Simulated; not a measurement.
# Cs2Co2Ho2S6, a composed functional +U: a self-consistent calculation at fixed positions

Program: an electronic-structure code (development build), plane waves with its own PAW datasets. The cell is a known structure type with other elements put in, at an estimated volume. It was generated, and needn't be a real material.

## Input

Lengths are in Å, energies in eV and positions fractional. Keys for the starting density, mixing and convergence are left out.

```yaml
crystal:
  lattice:
    - [4.058844, 0.0, 0.0]
    - [2.029422, -7.538664, 0.0]
    - [0.0, 0.0, -10.395256]
  atoms:
    - { symbol: Cs, position: [0.7413, 0.5174, 0.75] }
    - { symbol: Cs, position: [0.2587, 0.4826, 0.25] }
    - { symbol: Co, position: [0.45583, 0.08834, 0.75] }
    - { symbol: Co, position: [0.54417, 0.91166, 0.25] }
    - { symbol: Ho, position: [0.0, 0.0, 0.0] }
    - { symbol: Ho, position: [0.0, 0.0, 0.5] }
    - { symbol: S, position: [0.05627, 0.88746, 0.75] }
    - { symbol: S, position: [0.94373, 0.11254, 0.25] }
    - { symbol: S, position: [0.38271, 0.23458, 0.96282] }
    - { symbol: S, position: [0.61729, 0.76542, 0.46282] }
    - { symbol: S, position: [0.61729, 0.76542, 0.03718] }
    - { symbol: S, position: [0.38271, 0.23458, 0.53718] }
kpoints:
  mp_grid: { grid: [5, 3, 2], shift: [0.5, 0.5, 0.0] }
magnetization:
  spin_polarized: false
scf:
  occupations: { method: fermi_dirac }
hamiltonian:
  pseudopotentials: { kind: paw }
  xc: { exchange: { slater: 0.11, rpw86: 0.89 }, correlation: lda }
  hubbard:
    projectors: all-electron-ortho-atomic
    sites:
      - { species: Co, l: d, u_eff: 3.9 }
      - { species: Ho, l: f, u_eff: 6.75 }
basis:
  ecutwfc: 420
```

## Result

- Free energy: -50256.5184 eV per cell, -4188.0432 eV per atom (its zero depends on the PAW datasets)
- Energy extrapolated to zero smearing: -50256.4410 eV per cell
- Valence electrons: 130
- k-points at the start of the run: 16 (the crystal's symmetry wasn't imposed)
- Spin: not polarised

Electrons near each atom are the smooth valence density's integral over a sphere (radii in Å: Cs 1.40, Co 1.39, Ho 1.40, S 1.32). The spheres may overlap, only waves up to 11 Å⁻¹ are summed, and the values aren't ionic charges.

| Atom | Electrons |
|---|---|
| Cs 1 | 6.70 |
| Cs 2 | 6.70 |
| Co 3 | 16.23 |
| Co 4 | 16.23 |
| Ho 5 | 18.82 |
| Ho 6 | 18.81 |
| S 7 | 5.36 |
| S 8 | 5.36 |
| S 9 | 5.38 |
| S 10 | 5.38 |
| S 11 | 5.38 |
| S 12 | 5.38 |

Eigenvalues of the Hubbard occupation matrices (for one spin):

- Co 3 3d: 0.25 0.69 0.97 0.98 0.98
- Co 4 3d: 0.25 0.69 0.97 0.98 0.98
- Ho 5 4f: 0.02 0.08 1.00 1.00 1.00 1.00 1.00
- Ho 6 4f: 0.03 0.08 1.00 1.00 1.00 1.00 1.00

Long-wave Fourier components of the smooth valence density, as its integral over the cell times exp(-iG·r), in electrons:

| h k l | d, Å | Re | Im |
|---|---|---|---|
| 0 1 0 | 7.539 | 61.1 | 0.00 |
| 0 1 1 | 6.103 | 13.1 | 0.00 |
| 0 1 -1 | 6.103 | -13.1 | 0.00 |
| 0 0 2 | 5.198 | 0.41 | 0.00 |
| 0 1 2 | 4.279 | 13.2 | 0.00 |
| 0 1 -2 | 4.279 | 13.2 | 0.00 |
| 1 0 0 | 3.919 | -0.46 | 0.00 |
| 1 1 0 | 3.919 | -0.45 | 0.00 |
| 0 2 0 | 3.769 | 38.2 | 0.00 |
| 1 0 1 | 3.667 | 3.84 | 0.00 |
| 1 0 -1 | 3.667 | -3.83 | 0.00 |
| 1 1 1 | 3.667 | -3.84 | 0.00 |
| 1 1 -1 | 3.667 | 3.84 | 0.00 |
| 0 2 1 | 3.544 | 19.7 | 0.00 |

This state isn't known to be the ground state.
